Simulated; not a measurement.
# MnSi17C18, PBE +U: a self-consistent calculation at fixed positions

Program: an electronic-structure code (development build), plane waves with its own PAW datasets. The cell is a crystal's, with a point defect. It was generated, and needn't be a real material.

## Input

Lengths are in Å, energies in eV and positions fractional. Keys for the starting density, mixing and convergence are left out.

```yaml
crystal:
  lattice:
    - [9.26055021, 0.0, 0.0]
    - [-4.63027511, 8.01987174, 0.0]
    - [0.0, 0.0, 4.98526286]
  atoms:
    - { symbol: Mn, position: [0.111111111, 0.888888889, 0.0], spin: 4.0 }
    - { symbol: Si, position: [0.111111111, 0.222222222, 0.0] }
    - { symbol: Si, position: [0.111111111, 0.555555556, 0.0] }
    - { symbol: Si, position: [0.444444444, 0.888888889, 0.0] }
    - { symbol: Si, position: [0.444444444, 0.222222222, 0.0] }
    - { symbol: Si, position: [0.444444444, 0.555555556, 0.0] }
    - { symbol: Si, position: [0.777777778, 0.888888889, 0.0] }
    - { symbol: Si, position: [0.777777778, 0.222222222, 0.0] }
    - { symbol: Si, position: [0.777777778, 0.555555556, 0.0] }
    - { symbol: Si, position: [0.222222222, 0.777777778, 0.5] }
    - { symbol: Si, position: [0.222222222, 0.111111111, 0.5] }
    - { symbol: Si, position: [0.222222222, 0.444444444, 0.5] }
    - { symbol: Si, position: [0.555555556, 0.777777778, 0.5] }
    - { symbol: Si, position: [0.555555556, 0.111111111, 0.5] }
    - { symbol: Si, position: [0.555555556, 0.444444444, 0.5] }
    - { symbol: Si, position: [0.888888889, 0.777777778, 0.5] }
    - { symbol: Si, position: [0.888888889, 0.111111111, 0.5] }
    - { symbol: Si, position: [0.888888889, 0.444444444, 0.5] }
    - { symbol: C, position: [0.111111111, 0.888888889, 0.379] }
    - { symbol: C, position: [0.111111111, 0.222222222, 0.379] }
    - { symbol: C, position: [0.111111111, 0.555555556, 0.379] }
    - { symbol: C, position: [0.444444444, 0.888888889, 0.379] }
    - { symbol: C, position: [0.444444444, 0.222222222, 0.379] }
    - { symbol: C, position: [0.444444444, 0.555555556, 0.379] }
    - { symbol: C, position: [0.777777778, 0.888888889, 0.379] }
    - { symbol: C, position: [0.777777778, 0.222222222, 0.379] }
    - { symbol: C, position: [0.777777778, 0.555555556, 0.379] }
    - { symbol: C, position: [0.222222222, 0.777777778, 0.879] }
    - { symbol: C, position: [0.222222222, 0.111111111, 0.879] }
    - { symbol: C, position: [0.222222222, 0.444444444, 0.879] }
    - { symbol: C, position: [0.555555556, 0.777777778, 0.879] }
    - { symbol: C, position: [0.555555556, 0.111111111, 0.879] }
    - { symbol: C, position: [0.555555556, 0.444444444, 0.879] }
    - { symbol: C, position: [0.888888889, 0.777777778, 0.879] }
    - { symbol: C, position: [0.888888889, 0.111111111, 0.879] }
    - { symbol: C, position: [0.888888889, 0.444444444, 0.879] }
kpoints:
  mp_grid: { grid: [3, 3, 4], shift: [0.0, 0.0, 0.0] }
magnetization:
  spin_polarized: true
scf:
  occupations: { method: fermi_dirac }
hamiltonian:
  pseudopotentials: { kind: paw }
  xc: pbe
  hubbard:
    projectors: all-electron-ortho-atomic
    sites: [{ species: Mn, l: d, u_eff: 4.75 }]
basis:
  ecutwfc: 420
total_charge: -1
```

## Result

- Free energy: -19214.0804 eV per cell, -533.7245 eV per atom (its zero depends on the PAW datasets)
- Energy extrapolated to zero smearing: -19214.0334 eV per cell
- Valence electrons: 156
- k-points at the start of the run: 10
- Spin: collinear
- Total spin moment of the cell: about 4.0 μB

Electrons near each atom are the smooth valence density's integral over a sphere (radii in Å: Mn 1.40, Si 1.40, C 1.06). The spheres may overlap, only waves up to 11 Å⁻¹ are summed, and the values aren't ionic charges. The spin moments are the program's own, from other spheres that don't overlap.

| Atom | Electrons | Spin moment, μB |
|---|---|---|
| Mn 1 | 15.62 | 3.09 |
| Si 2 | 4.58 | 0.01 |
| Si 3 | 4.58 | 0.01 |
| Si 4 | 4.58 | 0.01 |
| Si 5 | 4.58 | 0.01 |
| Si 6 | 4.57 | 0.00 |
| Si 7 | 4.58 | 0.01 |
| Si 8 | 4.58 | 0.00 |
| Si 9 | 4.58 | 0.01 |
| Si 10 | 4.57 | 0.01 |
| Si 11 | 4.57 | 0.01 |
| Si 12 | 4.57 | 0.00 |
| Si 13 | 4.57 | 0.00 |
| Si 14 | 4.57 | 0.00 |
| Si 15 | 4.57 | 0.00 |
| Si 16 | 4.57 | 0.01 |
| Si 17 | 4.57 | 0.00 |
| Si 18 | 4.57 | 0.00 |
| C 19 | 4.26 | -0.10 |
| C 20 | 4.28 | 0.00 |
| C 21 | 4.28 | 0.00 |
| C 22 | 4.28 | 0.00 |
| C 23 | 4.28 | 0.00 |
| C 24 | 4.29 | 0.00 |
| C 25 | 4.28 | 0.00 |
| C 26 | 4.29 | 0.00 |
| C 27 | 4.28 | 0.00 |
| C 28 | 4.28 | -0.06 |
| C 29 | 4.28 | -0.06 |
| C 30 | 4.29 | 0.01 |
| C 31 | 4.29 | 0.01 |
| C 32 | 4.29 | 0.00 |
| C 33 | 4.29 | 0.01 |
| C 34 | 4.28 | -0.06 |
| C 35 | 4.29 | 0.00 |
| C 36 | 4.29 | 0.00 |

Eigenvalues of the Hubbard occupation matrices (spin up; spin down):

- Mn 1 3d: 0.82 0.90 0.90 0.98 0.98; 0.06 0.06 0.23 0.23 0.24

Long-wave Fourier components of the smooth valence density, as its integral over the cell times exp(-iG·r), in electrons:

| h k l | d, Å | Re | Im |
|---|---|---|---|
| 1 0 0 | 8.020 | 8.31 | -6.99 |
| 0 1 0 | 8.020 | 8.31 | 6.99 |
| 1 -1 0 | 8.020 | 1.90 | -10.7 |
| 0 0 1 | 4.985 | 10.5 | 0.10 |
| 1 1 0 | 4.630 | 10.3 | 0.00 |
| 1 -2 0 | 4.630 | -5.15 | -8.91 |
| 2 -1 0 | 4.630 | -5.15 | -8.91 |
| 0 1 1 | 4.234 | 7.77 | 6.56 |
| 0 1 -1 | 4.234 | 7.82 | 6.57 |
| 1 0 1 | 4.234 | 7.82 | -6.57 |
| 1 0 -1 | 4.234 | 7.77 | -6.56 |
| 1 -1 1 | 4.234 | 1.79 | -10.0 |
| 1 -1 -1 | 4.234 | 1.78 | -10.1 |
| 2 0 0 | 4.010 | 1.65 | -9.92 |

This state isn't known to be the ground state.
